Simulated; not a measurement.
# S6P2Hg2, r2SCAN: a self-consistent calculation at fixed positions

Program: an electronic-structure code (development build), plane waves with its own PAW datasets. The cell matches entry 1537461 of the Crystallography Open Database, at 1.014 times its volume per atom. It carries a charge of +1 e.

## Input

Lengths are in Å, energies in eV and positions fractional. Keys for the starting density, mixing and convergence are left out.

```yaml
crystal:
  lattice:
    - [6.281317, 0.0, 0.0]
    - [-3.064513, 5.494545, 0.0]
    - [-1.936136, -1.966619, 6.606133]
  atoms:
    - { symbol: S, position: [0.0761, 0.3345, 0.1901] }
    - { symbol: S, position: [0.9239, 0.6655, 0.8099] }
    - { symbol: S, position: [0.2883, 0.2543, 0.7368] }
    - { symbol: S, position: [0.7117, 0.7457, 0.2632] }
    - { symbol: S, position: [0.5024, 0.1401, 0.2804] }
    - { symbol: S, position: [0.4976, 0.8599, 0.7196] }
    - { symbol: P, position: [0.4546, 0.4375, 0.3312] }
    - { symbol: P, position: [0.5454, 0.5625, 0.6688] }
    - { symbol: Hg, position: [0.8822, 0.2511, 0.661] }
    - { symbol: Hg, position: [0.1178, 0.7489, 0.339] }
kpoints:
  mp_grid: { grid: [4, 4, 3], shift: [0.5, 0.0, 0.0] }
magnetization:
  spin_polarized: false
scf:
  occupations: { method: fermi_dirac }
  lower_state_search: "off"
hamiltonian:
  pseudopotentials: { kind: paw }
  xc: r2scan
total_charge: 1
basis:
  ecutwfc: 500
```

## Result

- Free energy: -34617.2703 eV per cell, -3461.7270 eV per atom (its zero depends on the PAW datasets)
- Energy extrapolated to zero smearing: -34617.1688 eV per cell
- Valence electrons: 85
- k-points at the start of the run: 24
- Spin: not polarised

Electrons near each atom are the smooth valence density's integral over a sphere (radii in Å: S 1.32, P 1.39, Hg 1.40). The spheres may overlap, only waves up to 11 Å⁻¹ are summed, and the values aren't ionic charges.

| Atom | Electrons |
|---|---|
| S 1 | 5.33 |
| S 2 | 5.33 |
| S 3 | 5.35 |
| S 4 | 5.35 |
| S 5 | 5.33 |
| S 6 | 5.33 |
| P 7 | 5.36 |
| P 8 | 5.36 |
| Hg 9 | 18.48 |
| Hg 10 | 18.48 |

Long-wave Fourier components of the smooth valence density, as the integral over the cell of the density times exp(-iG·r), in electrons:

| h k l | d, Å | Re | Im |
|---|---|---|---|
| 0 0 1 | 6.606 | -21.7 | 0.00 |
| 1 -1 0 | 5.392 | -13.5 | 0.00 |
| 0 1 0 | 5.266 | -5.63 | 0.00 |
| 1 0 0 | 5.092 | 15.0 | 0.00 |
| 1 0 -1 | 5.041 | 10.5 | 0.00 |
| 0 1 -1 | 4.847 | -20.3 | 0.00 |
| 1 -1 -1 | 4.403 | 25.6 | 0.00 |
| 1 -1 1 | 3.983 | -7.78 | 0.00 |
| 0 1 1 | 3.642 | 18.9 | 0.00 |
| 1 0 1 | 3.458 | -18.9 | 0.00 |
| 1 0 -2 | 3.410 | -18.2 | 0.00 |
| 0 0 2 | 3.303 | -29.3 | 0.00 |
| 0 1 -2 | 3.246 | 26.1 | 0.00 |
| 1 1 -1 | 3.174 | -29.8 | 0.00 |

This state isn't known to be the ground state.
